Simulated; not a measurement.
# Cs2Se6Tb2Zn2, r2SCAN: a self-consistent calculation at fixed positions

Program: an electronic-structure code (development build), plane waves with its own PAW datasets. The cell is a slab in vacuum. It was generated, and needn't be a real material.

## Input

Lengths are in Å, energies in eV and positions fractional. Keys for the starting density, mixing and convergence are left out.

```yaml
crystal:
  lattice:
    - [4.259288, 0.0, 0.0]
    - [-0.035072, -10.896331, 0.0]
    - [0.0, 0.0, 18.799587]
  atoms:
    - { symbol: Cs, position: [0.866967, 0.76937, 0.074607] }
    - { symbol: Cs, position: [0.296231, 0.273139, 0.070082] }
    - { symbol: Se, position: [0.192953, 0.771511, 0.232697] }
    - { symbol: Se, position: [0.331235, 0.265294, 0.32915] }
    - { symbol: Tb, position: [0.337806, 0.034597, 0.272512] }
    - { symbol: Tb, position: [0.303904, 0.516659, 0.260366] }
    - { symbol: Se, position: [0.81875, 0.961882, 0.384686] }
    - { symbol: Se, position: [0.859055, 0.423554, 0.16555] }
    - { symbol: Se, position: [0.819132, 0.106172, 0.168332] }
    - { symbol: Se, position: [0.856473, 0.583476, 0.38215] }
    - { symbol: Zn, position: [0.801616, 0.771053, 0.308569] }
    - { symbol: Zn, position: [0.84339, 0.267858, 0.227832] }
kpoints:
  mp_grid: { grid: [4, 2, 1], shift: [0.5, 0.0, 0.0] }
magnetization:
  spin_polarized: false
scf:
  occupations: { method: gaussian, width: 0.0246 }
  lower_state_search: standard
hamiltonian:
  pseudopotentials: { kind: paw }
  xc: r2scan
basis:
  ecutwfc: 500
```

## Result

- Free energy: -70807.2261 eV per cell, -5900.6022 eV per atom (its zero depends on the PAW datasets)
- Energy extrapolated to zero smearing: -70807.2261 eV per cell
- Valence electrons: 176
- k-points at the start of the run: 4
- Spin: not polarised

Electrons near each atom are the smooth valence density's integral over a sphere (radii in Å: Cs 1.40, Se 1.40, Tb 1.40, Zn 1.40). The spheres may overlap, only waves up to 11 Å⁻¹ are summed, and the values aren't ionic charges.

| Atom | Electrons |
|---|---|
| Cs 1 | 6.67 |
| Cs 2 | 6.72 |
| Se 3 | 15.25 |
| Se 4 | 14.95 |
| Tb 5 | 16.67 |
| Tb 6 | 16.66 |
| Se 7 | 14.91 |
| Se 8 | 15.46 |
| Se 9 | 15.37 |
| Se 10 | 14.89 |
| Zn 11 | 11.40 |
| Zn 12 | 11.95 |

Long-wave Fourier components of the smooth valence density, as its integral over the cell times exp(-iG·r), in electrons:

| h k l | d, Å | Re | Im |
|---|---|---|---|
| 0 0 1 | 18.800 | -5.01 | -146 |
| 0 1 0 | 10.896 | 0.41 | -7.50 |
| 0 1 1 | 9.427 | -11.1 | -13.3 |
| 0 1 -1 | 9.427 | 3.96 | -13.1 |
| 0 0 2 | 9.400 | -80.1 | 12.8 |
| 0 1 2 | 7.117 | -18.1 | 11.9 |
| 0 1 -2 | 7.117 | 19.2 | 1.45 |
| 0 0 3 | 6.266 | 15.3 | 23.8 |
| 0 2 0 | 5.448 | 1.00 | -3.02 |
| 0 1 3 | 5.432 | 7.41 | 13.9 |
| 0 1 -3 | 5.432 | 2.02 | 15.7 |
| 0 2 1 | 5.233 | -18.1 | 3.79 |
| 0 2 -1 | 5.233 | -11.5 | 7.55 |
| 0 2 2 | 4.714 | 5.18 | 14.0 |

This state isn't known to be the ground state.
